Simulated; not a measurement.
# HgCs3, PBE: a self-consistent calculation at fixed positions

Program: an electronic-structure code (development build), plane waves with its own PAW datasets. The cell is a known structure type with other elements put in, at an estimated volume. It was generated, and needn't be a real material.

## Input

Lengths are in Å, energies in eV and positions fractional. Keys for the starting density, mixing and convergence are left out.

```yaml
crystal:
  lattice:
    - [6.656665, 0.0, 0.0]
    - [0.0, 6.656665, 0.0]
    - [0.0, 0.0, 6.656665]
  atoms:
    - { symbol: Hg, position: [0.0, 0.0, 0.0] }
    - { symbol: Cs, position: [0.5, 0.0, 0.5] }
    - { symbol: Cs, position: [0.0, 0.5, 0.5] }
    - { symbol: Cs, position: [0.5, 0.5, 0.0] }
kpoints:
  mp_grid: { grid: [3, 3, 3], shift: [0.5, 0.5, 0.5] }
magnetization:
  spin_polarized: false
scf:
  occupations: { method: fermi_dirac }
  lower_state_search: "off"
hamiltonian:
  pseudopotentials: { kind: paw }
  xc: pbe
basis:
  ecutwfc: 420
```

## Result

- Free energy: -30825.8757 eV per cell, -7706.4689 eV per atom (its zero depends on the PAW datasets)
- Energy extrapolated to zero smearing: -30825.8046 eV per cell
- Valence electrons: 47
- k-points at the start of the run: 4
- Spin: not polarised

Electrons near each atom are the smooth valence density's integral over a sphere (radii in Å: Hg 1.40, Cs 1.40). The spheres may overlap, only waves up to 11 Å⁻¹ are summed, and the values aren't ionic charges.

| Atom | Electrons |
|---|---|
| Hg 1 | 18.46 |
| Cs 2 | 6.66 |
| Cs 3 | 6.66 |
| Cs 4 | 6.66 |

Long-wave Fourier components of the smooth valence density, as its integral over the cell times exp(-iG·r), in electrons:

| h k l | d, Å | Re | Im |
|---|---|---|---|
| 0 0 1 | 6.657 | 11.3 | 0.00 |
| 0 1 0 | 6.657 | 11.3 | 0.00 |
| 1 0 0 | 6.657 | 11.3 | 0.00 |
| 0 1 1 | 4.707 | 11.0 | 0.00 |
| 0 1 -1 | 4.707 | 11.0 | 0.00 |
| 1 0 1 | 4.707 | 11.0 | 0.00 |
| 1 0 -1 | 4.707 | 11.0 | 0.00 |
| 1 1 0 | 4.707 | 11.0 | 0.00 |
| 1 -1 0 | 4.707 | 11.0 | 0.00 |
| 1 1 1 | 3.843 | 28.0 | 0.00 |
| 1 1 -1 | 3.843 | 28.0 | 0.00 |
| 1 -1 1 | 3.843 | 28.0 | 0.00 |
| 1 -1 -1 | 3.843 | 28.0 | 0.00 |
| 0 0 2 | 3.328 | 24.4 | 0.00 |

This state isn't known to be the ground state.
